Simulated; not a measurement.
# As3Eu2, r2SCAN: a self-consistent calculation at fixed positions

Program: an electronic-structure code (development build), plane waves with its own PAW datasets. The cell is a crystal's, with a point defect. It was generated, and needn't be a real material.

## Input

Lengths are in Å, energies in eV and positions fractional. Keys for the starting density, mixing and convergence are left out.

```yaml
crystal:
  lattice:
    - [-0.004737, 3.796219, 4.217368]
    - [4.131691, 0.041296, 4.171335]
    - [4.321563, 3.940058, -0.148576]
  atoms:
    - { symbol: As, position: [0.61051, 0.639834, 0.598127] }
    - { symbol: As, position: [0.10167, 0.611049, 0.644132] }
    - { symbol: As, position: [0.59381, 0.174324, 0.608612] }
    - { symbol: Eu, position: [0.013725, 0.987691, 0.004607] }
    - { symbol: Eu, position: [0.277799, 0.268116, 0.192663] }
kpoints:
  mp_grid: { grid: [4, 4, 4], shift: [0.5, 0.5, 0.5] }
magnetization:
  spin_polarized: false
scf:
  occupations: { method: fermi_dirac }
  lower_state_search: standard
hamiltonian:
  pseudopotentials: { kind: paw }
  xc: r2scan
basis:
  ecutwfc: 500
```

## Result

- Free energy: -32141.8939 eV per cell, -6428.3788 eV per atom (its zero depends on the PAW datasets)
- Energy extrapolated to zero smearing: -32141.7370 eV per cell
- Valence electrons: 79
- k-points at the start of the run: 32
- Spin: not polarised

Electrons near each atom are the smooth valence density's integral over a sphere (radii in Å: As 1.40, Eu 1.40). The spheres may overlap, only waves up to 11 Å⁻¹ are summed, and the values aren't ionic charges.

| Atom | Electrons |
|---|---|
| As 1 | 13.91 |
| As 2 | 13.99 |
| As 3 | 13.96 |
| Eu 4 | 14.72 |
| Eu 5 | 14.75 |

Long-wave Fourier components of the smooth valence density, as its integral over the cell times exp(-iG·r), in electrons:

| h k l | d, Å | Re | Im |
|---|---|---|---|
| 0 0 1 | 4.919 | -10.2 | 12.7 |
| 1 1 1 | 4.700 | 2.44 | 3.98 |
| 1 0 0 | 4.685 | 0.56 | -6.25 |
| 0 1 0 | 4.632 | -0.50 | -5.19 |
| 1 1 0 | 4.264 | -0.99 | 15.1 |
| 0 1 1 | 4.222 | 3.30 | -14.7 |
| 1 0 1 | 3.844 | 6.23 | -14.1 |
| 1 0 -1 | 3.070 | 28.7 | -8.12 |
| 1 2 1 | 2.935 | 9.22 | 4.39 |
| 1 1 2 | 2.908 | 28.1 | 0.91 |
| 0 1 -1 | 2.889 | 27.5 | 0.10 |
| 2 1 1 | 2.822 | 8.84 | -5.34 |
| 1 -1 0 | 2.781 | 9.21 | -5.49 |
| 1 1 -1 | 2.605 | 11.1 | -10.6 |

This state isn't known to be the ground state.
